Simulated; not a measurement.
# Br6C2H2, PBE: a self-consistent calculation at fixed positions

Program: an electronic-structure code (development build), plane waves with its own PAW datasets. The cell is strained, with displaced atoms. It was generated, and needn't be a real material.

## Input

Lengths are in Å, energies in eV and positions fractional. Keys for the starting density, mixing and convergence are left out.

```yaml
crystal:
  lattice:
    - [3.161552, 5.689575, 0.123308]
    - [-3.070358, 5.636924, 0.136714]
    - [-0.015447, 0.172967, 7.233115]
  atoms:
    - { symbol: Br, position: [0.690953, 0.947488, 0.002262] }
    - { symbol: Br, position: [0.056855, 0.638215, 0.494915] }
    - { symbol: Br, position: [0.369302, 0.68999, 0.996586] }
    - { symbol: Br, position: [0.306634, 0.051811, 0.499727] }
    - { symbol: Br, position: [0.943338, 0.36475, 0.002664] }
    - { symbol: Br, position: [0.629265, 0.30338, 0.499873] }
    - { symbol: C, position: [0.670257, 0.663752, 0.084946] }
    - { symbol: C, position: [0.328633, 0.331482, 0.58143] }
    - { symbol: H, position: [0.659797, 0.668924, 0.233404] }
    - { symbol: H, position: [0.334688, 0.326104, 0.726797] }
kpoints:
  mp_grid: { grid: [4, 4, 3], shift: [0.0, 0.5, 0.0] }
magnetization:
  spin_polarized: false
scf:
  occupations: { method: fermi_dirac }
  lower_state_search: "off"
hamiltonian:
  pseudopotentials: { kind: paw }
  xc: pbe
basis:
  ecutwfc: 420
```

## Result

- Free energy: -17231.9823 eV per cell, -1723.1982 eV per atom (its zero depends on the PAW datasets)
- Energy extrapolated to zero smearing: -17231.9823 eV per cell
- Valence electrons: 52
- k-points at the start of the run: 24
- Spin: not polarised

Electrons near each atom are the smooth valence density's integral over a sphere (radii in Å: Br 1.40, C 1.06, H 0.66). The spheres may overlap, only waves up to 11 Å⁻¹ are summed, and the values aren't ionic charges.

| Atom | Electrons |
|---|---|
| Br 1 | 6.13 |
| Br 2 | 6.19 |
| Br 3 | 6.10 |
| Br 4 | 6.11 |
| Br 5 | 6.22 |
| Br 6 | 6.17 |
| C 7 | 4.04 |
| C 8 | 4.07 |
| H 9 | 0.89 |
| H 10 | 0.92 |

Long-wave Fourier components of the smooth valence density, as its integral over the cell times exp(-iG·r), in electrons:

| h k l | d, Å | Re | Im |
|---|---|---|---|
| 0 0 1 | 7.227 | -0.07 | -0.33 |
| 1 1 0 | 5.658 | -4.97 | 0.13 |
| 1 0 0 | 5.497 | -5.12 | -0.10 |
| 0 1 0 | 5.420 | -4.63 | -0.04 |
| 1 1 1 | 4.560 | -3.59 | -9.67 |
| 1 0 1 | 4.415 | 3.87 | 9.57 |
| 0 1 1 | 4.393 | 3.48 | 9.32 |
| 1 1 -1 | 4.357 | 3.63 | -9.68 |
| 1 0 -1 | 4.337 | -3.87 | 9.82 |
| 0 1 -1 | 4.282 | -3.99 | 8.88 |
| 0 0 2 | 3.614 | 23.3 | -4.99 |
| 2 1 0 | 3.251 | -3.10 | -0.06 |
| 1 2 0 | 3.203 | -2.24 | 0.23 |
| 1 -1 0 | 3.116 | -2.38 | -0.06 |

This state isn't known to be the ground state.
